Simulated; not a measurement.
# Zn4Ba, r2SCAN: a self-consistent calculation at fixed positions

Program: an electronic-structure code (development build), plane waves with its own PAW datasets. The cell is a known structure type with other elements put in, then strained and with its atoms displaced. It was generated, and needn't be a real material.

## Input

Lengths are in Å, energies in eV and positions fractional. Keys for the starting density, mixing and convergence are left out.

```yaml
crystal:
  lattice:
    - [0.02346, 4.41636, -0.024388]
    - [4.398709, 0.02346, -0.030635]
    - [2.24848, 2.24968, -5.400687]
  atoms:
    - { symbol: Zn, position: [0.384368, 0.400354, 0.246771] }
    - { symbol: Zn, position: [0.64457, 0.587249, 0.75858] }
    - { symbol: Zn, position: [0.76013, 0.223566, 0.50495] }
    - { symbol: Zn, position: [0.246208, 0.747793, 0.503391] }
    - { symbol: Ba, position: [0.033754, 0.021615, 0.97749] }
kpoints:
  mp_grid: { grid: [5, 5, 4], shift: [0.5, 0.5, 0.0] }
magnetization:
  spin_polarized: false
scf:
  occupations: { method: fermi_dirac }
  lower_state_search: "off"
hamiltonian:
  pseudopotentials: { kind: paw }
  xc: r2scan
basis:
  ecutwfc: 500
```

## Result

- Free energy: -19267.9791 eV per cell, -3853.5958 eV per atom (its zero depends on the PAW datasets)
- Energy extrapolated to zero smearing: -19267.9283 eV per cell
- Valence electrons: 58
- k-points at the start of the run: 51
- Spin: not polarised

Electrons near each atom are the smooth valence density's integral over a sphere (radii in Å: Zn 1.40, Ba 1.40). The spheres may overlap, only waves up to 11 Å⁻¹ are summed, and the values aren't ionic charges.

| Atom | Electrons |
|---|---|
| Zn 1 | 11.34 |
| Zn 2 | 11.38 |
| Zn 3 | 11.30 |
| Zn 4 | 11.29 |
| Ba 5 | 7.41 |

Long-wave Fourier components of the smooth valence density, as its integral over the cell times exp(-iG·r), in electrons:

| h k l | d, Å | Re | Im |
|---|---|---|---|
| 0 0 1 | 5.372 | -13.6 | 1.52 |
| 1 0 1 | 4.100 | -10.3 | 1.25 |
| 0 1 1 | 4.090 | -7.46 | -0.32 |
| 1 0 0 | 4.069 | -7.26 | 0.08 |
| 0 1 0 | 4.051 | -9.50 | -1.22 |
| 1 1 1 | 3.133 | 3.44 | -2.69 |
| 1 -1 0 | 3.100 | 3.25 | -0.58 |
| 1 0 2 | 2.797 | 13.9 | -1.13 |
| 0 1 2 | 2.796 | 16.8 | 0.54 |
| 1 0 -1 | 2.767 | 13.4 | -1.84 |
| 0 1 -1 | 2.759 | 9.83 | -0.46 |
| 1 1 2 | 2.727 | 17.3 | 0.22 |
| 1 -1 -1 | 2.688 | 15.3 | -1.54 |
| 0 0 2 | 2.686 | 2.61 | 0.44 |

This state isn't known to be the ground state.
